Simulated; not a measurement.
# SnLiPd2, PBE: a self-consistent calculation at fixed positions

Program: an electronic-structure code (development build), plane waves with its own PAW datasets. The cell is strained, with displaced atoms. It was generated, and needn't be a real material.

## Input

Lengths are in Å, energies in eV and positions fractional. Keys for the starting density, mixing and convergence are left out.

```yaml
crystal:
  lattice:
    - [0.013923, 3.331053, 3.243758]
    - [3.174812, 0.045857, 3.211824]
    - [3.178797, 3.303104, 0.041872]
  atoms:
    - { symbol: Sn, position: [0.024567, 0.008135, 0.977336] }
    - { symbol: Li, position: [0.512078, 0.508064, 0.518596] }
    - { symbol: Pd, position: [0.217553, 0.276508, 0.193446] }
    - { symbol: Pd, position: [0.780824, 0.726037, 0.749053] }
kpoints:
  mp_grid: { grid: [5, 5, 5], shift: [0.0, 0.0, 0.5] }
magnetization:
  spin_polarized: false
scf:
  occupations: { method: fermi_dirac, width: 0.1218 }
  lower_state_search: "off"
hamiltonian:
  pseudopotentials: { kind: paw }
  xc: pbe
basis:
  ecutwfc: 420
```

## Result

- Free energy: -20176.8861 eV per cell, -5044.2215 eV per atom (its zero depends on the PAW datasets)
- Energy extrapolated to zero smearing: -20176.8452 eV per cell
- Valence electrons: 53
- k-points at the start of the run: 63
- Spin: not polarised

Electrons near each atom are the smooth valence density's integral over a sphere (radii in Å: Sn 1.40, Li 1.40, Pd 1.40). The spheres may overlap, only waves up to 11 Å⁻¹ are summed, and the values aren't ionic charges.

| Atom | Electrons |
|---|---|
| Sn 1 | 12.36 |
| Li 2 | 2.91 |
| Pd 3 | 17.31 |
| Pd 4 | 17.27 |

Long-wave Fourier components of the smooth valence density, as its integral over the cell times exp(-iG·r), in electrons:

| h k l | d, Å | Re | Im |
|---|---|---|---|
| 1 1 1 | 3.759 | 1.83 | -1.11 |
| 1 0 0 | 3.737 | 12.7 | -1.28 |
| 0 0 1 | 3.696 | 11.9 | 2.44 |
| 0 1 0 | 3.690 | 3.13 | -0.35 |
| 1 0 1 | 3.293 | -12.1 | -4.81 |
| 1 1 0 | 3.206 | -14.2 | -1.95 |
| 0 1 1 | 3.170 | -13.6 | -3.75 |
| 2 1 1 | 2.324 | 23.9 | 1.17 |
| 1 1 2 | 2.290 | 23.0 | 5.70 |
| 1 -1 0 | 2.278 | 24.2 | -0.46 |
| 0 1 -1 | 2.272 | 23.9 | -4.19 |
| 1 2 1 | 2.258 | 24.7 | 1.81 |
| 1 0 -1 | 2.251 | 24.5 | -4.75 |
| 2 1 2 | 1.990 | 11.5 | 3.15 |

This state isn't known to be the ground state.
